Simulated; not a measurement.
# Ti4As2O10, PBE: a self-consistent calculation at fixed positions

Program: an electronic-structure code (development build), plane waves with its own PAW datasets. The cell is a known structure type with other elements put in, at an estimated volume. It was generated, and needn't be a real material.

## Input

Lengths are in Å, energies in eV and positions fractional. Keys for the starting density, mixing and convergence are left out.

```yaml
crystal:
  lattice:
    - [5.784676, 0.0, 0.0]
    - [1.520546, 6.482896, 0.0]
    - [-0.224898, -1.407929, 5.419686]
  atoms:
    - { symbol: Ti, position: [0.7499, 0.5008, 0.3925], spin: 1.0 }
    - { symbol: Ti, position: [0.2501, 0.4992, 0.6075], spin: -1.0 }
    - { symbol: Ti, position: [0.2647, 0.1869, 0.0214], spin: -1.0 }
    - { symbol: Ti, position: [0.7353, 0.8131, 0.9786], spin: 1.0 }
    - { symbol: As, position: [0.7518, 0.276, 0.8316] }
    - { symbol: As, position: [0.2482, 0.724, 0.1684] }
    - { symbol: O, position: [0.032, 0.14, 0.764] }
    - { symbol: O, position: [0.968, 0.86, 0.236] }
    - { symbol: O, position: [0.612, 0.125, 0.942] }
    - { symbol: O, position: [0.388, 0.875, 0.058] }
    - { symbol: O, position: [0.614, 0.333, 0.581] }
    - { symbol: O, position: [0.386, 0.667, 0.419] }
    - { symbol: O, position: [0.253, 0.498, 0.956] }
    - { symbol: O, position: [0.747, 0.502, 0.044] }
    - { symbol: O, position: [0.112, 0.302, 0.353] }
    - { symbol: O, position: [0.888, 0.698, 0.647] }
kpoints:
  mp_grid: { grid: [3, 3, 4], shift: [0.0, 0.5, 0.5] }
magnetization:
  spin_polarized: true
scf:
  occupations: { method: fermi_dirac }
hamiltonian:
  pseudopotentials: { kind: paw }
  xc: pbe
basis:
  ecutwfc: 420
```

## Result

- Free energy: -25389.1982 eV per cell, -1586.8249 eV per atom (its zero depends on the PAW datasets)
- Energy extrapolated to zero smearing: -25389.0591 eV per cell
- Valence electrons: 138
- k-points at the start of the run: 18
- Spin: collinear
- Total spin moment of the cell: about 0.0 μB

Electrons near each atom are the smooth valence density's integral over a sphere (radii in Å: Ti 1.40, As 1.40, O 0.95). The spheres may overlap, only waves up to 11 Å⁻¹ are summed, and the values aren't ionic charges. The spin moments are the program's own, from other spheres that don't overlap.

| Atom | Electrons | Spin moment, μB |
|---|---|---|
| Ti 1 | 11.44 | 0.71 |
| Ti 2 | 11.44 | -0.71 |
| Ti 3 | 11.43 | -0.78 |
| Ti 4 | 11.43 | 0.78 |
| As 5 | 17.18 | 0.00 |
| As 6 | 17.18 | 0.00 |
| O 7 | 5.82 | 0.00 |
| O 8 | 5.82 | 0.00 |
| O 9 | 5.89 | 0.00 |
| O 10 | 5.89 | 0.00 |
| O 11 | 5.87 | 0.00 |
| O 12 | 5.87 | 0.00 |
| O 13 | 5.91 | 0.01 |
| O 14 | 5.91 | -0.01 |
| O 15 | 5.68 | 0.03 |
| O 16 | 5.68 | -0.03 |

Long-wave Fourier components of the smooth valence density, as its integral over the cell times exp(-iG·r), in electrons:

| h k l | d, Å | Re | Im |
|---|---|---|---|
| 0 1 0 | 6.275 | -22.3 | 0.00 |
| 1 0 0 | 5.631 | 1.01 | 0.00 |
| 0 0 1 | 5.420 | 22.0 | 0.00 |
| 1 1 0 | 4.759 | 11.0 | 0.00 |
| 0 1 -1 | 4.732 | -1.92 | 0.00 |
| 1 0 1 | 3.942 | -23.5 | 0.00 |
| 1 1 -1 | 3.933 | 2.57 | 0.00 |
| 1 0 -1 | 3.868 | 11.2 | 0.00 |
| 1 -1 0 | 3.787 | -6.76 | 0.00 |
| 0 1 1 | 3.670 | 45.0 | 0.00 |
| 1 -1 1 | 3.376 | -9.56 | 0.00 |
| 1 1 1 | 3.301 | -18.2 | 0.00 |
| 0 2 0 | 3.137 | -19.0 | 0.00 |
| 0 2 -1 | 3.071 | -19.8 | 0.00 |

This state isn't known to be the ground state.
